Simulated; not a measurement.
# Mn6Rh6As6, PBE: a self-consistent calculation at fixed positions

Program: an electronic-structure code (development build), plane waves with its own PAW datasets. The cell is a slab in vacuum. It was generated, and needn't be a real material.

## Input

Lengths are in Å, energies in eV and positions fractional. Keys for the starting density, mixing and convergence are left out.

```yaml
crystal:
  lattice:
    - [6.621029, 0.0, 0.0]
    - [-3.238964, 5.830793, 0.0]
    - [0.0, 0.0, 15.357684]
  atoms:
    - { symbol: Mn, position: [0.59935, 0.984938, 0.051389] }
    - { symbol: Mn, position: [0.54646, 0.969174, 0.297276] }
    - { symbol: Mn, position: [0.405463, 0.401573, 0.066427] }
    - { symbol: Mn, position: [0.422389, 0.436087, 0.308216] }
    - { symbol: Mn, position: [0.008908, 0.575135, 0.052906] }
    - { symbol: Mn, position: [0.005085, 0.588432, 0.319415] }
    - { symbol: Rh, position: [0.165057, 0.947193, 0.18187] }
    - { symbol: Rh, position: [0.236534, 0.015883, 0.423336] }
    - { symbol: Rh, position: [0.740983, 0.721943, 0.164311] }
    - { symbol: Rh, position: [0.743344, 0.713145, 0.424955] }
    - { symbol: Rh, position: [0.997184, 0.310663, 0.160938] }
    - { symbol: Rh, position: [0.991039, 0.280778, 0.413498] }
    - { symbol: As, position: [0.030598, 0.001969, 0.059548] }
    - { symbol: As, position: [0.011958, 0.997999, 0.290288] }
    - { symbol: As, position: [0.315883, 0.672496, 0.177561] }
    - { symbol: As, position: [0.277248, 0.66116, 0.406068] }
    - { symbol: As, position: [0.690884, 0.361216, 0.179872] }
    - { symbol: As, position: [0.61926, 0.311635, 0.419207] }
kpoints:
  mp_grid: { grid: [3, 3, 1], shift: [0.0, 0.5, 0.0] }
magnetization:
  spin_polarized: false
scf:
  occupations: { method: fermi_dirac }
  lower_state_search: "off"
hamiltonian:
  pseudopotentials: { kind: paw }
  xc: pbe
basis:
  ecutwfc: 420
```

## Result

- Free energy: -90930.9111 eV per cell, -5051.7173 eV per atom (its zero depends on the PAW datasets)
- Energy extrapolated to zero smearing: -90930.1114 eV per cell
- Valence electrons: 282
- k-points at the start of the run: 5
- Spin: not polarised

Electrons near each atom are the smooth valence density's integral over a sphere (radii in Å: Mn 1.40, Rh 1.40, As 1.40). The spheres may overlap, only waves up to 11 Å⁻¹ are summed, and the values aren't ionic charges.

| Atom | Electrons |
|---|---|
| Mn 1 | 13.86 |
| Mn 2 | 14.10 |
| Mn 3 | 14.07 |
| Mn 4 | 14.19 |
| Mn 5 | 14.18 |
| Mn 6 | 14.70 |
| Rh 7 | 16.94 |
| Rh 8 | 16.25 |
| Rh 9 | 16.49 |
| Rh 10 | 16.05 |
| Rh 11 | 16.53 |
| Rh 12 | 16.22 |
| As 13 | 14.38 |
| As 14 | 14.64 |
| As 15 | 14.34 |
| As 16 | 14.55 |
| As 17 | 14.44 |
| As 18 | 14.29 |

Long-wave Fourier components of the smooth valence density, as the integral over the cell of the density times exp(-iG·r), in electrons:

| h k l | d, Å | Re | Im |
|---|---|---|---|
| 0 0 1 | 15.358 | 3.62 | -186 |
| 0 0 2 | 7.679 | -5.33 | 0.36 |
| 0 1 0 | 5.831 | -5.96 | 8.64 |
| 1 0 0 | 5.788 | 21.3 | -7.47 |
| 1 -1 0 | 5.727 | 3.69 | -10.2 |
| 0 1 1 | 5.451 | 12.1 | 8.67 |
| 0 1 -1 | 5.451 | -4.90 | -2.58 |
| 1 0 1 | 5.416 | 0.41 | -10.5 |
| 1 0 -1 | 5.416 | 12.6 | 17.6 |
| 1 -1 1 | 5.366 | -3.01 | 6.18 |
| 1 -1 -1 | 5.366 | 9.10 | 9.83 |
| 0 0 3 | 5.119 | -1.42 | -79.4 |
| 0 1 2 | 4.644 | 3.99 | -8.65 |
| 0 1 -2 | 4.644 | -1.86 | -7.60 |

This state isn't known to be the ground state. Spin polarisation was switched off, and a magnetic state may lie much lower.
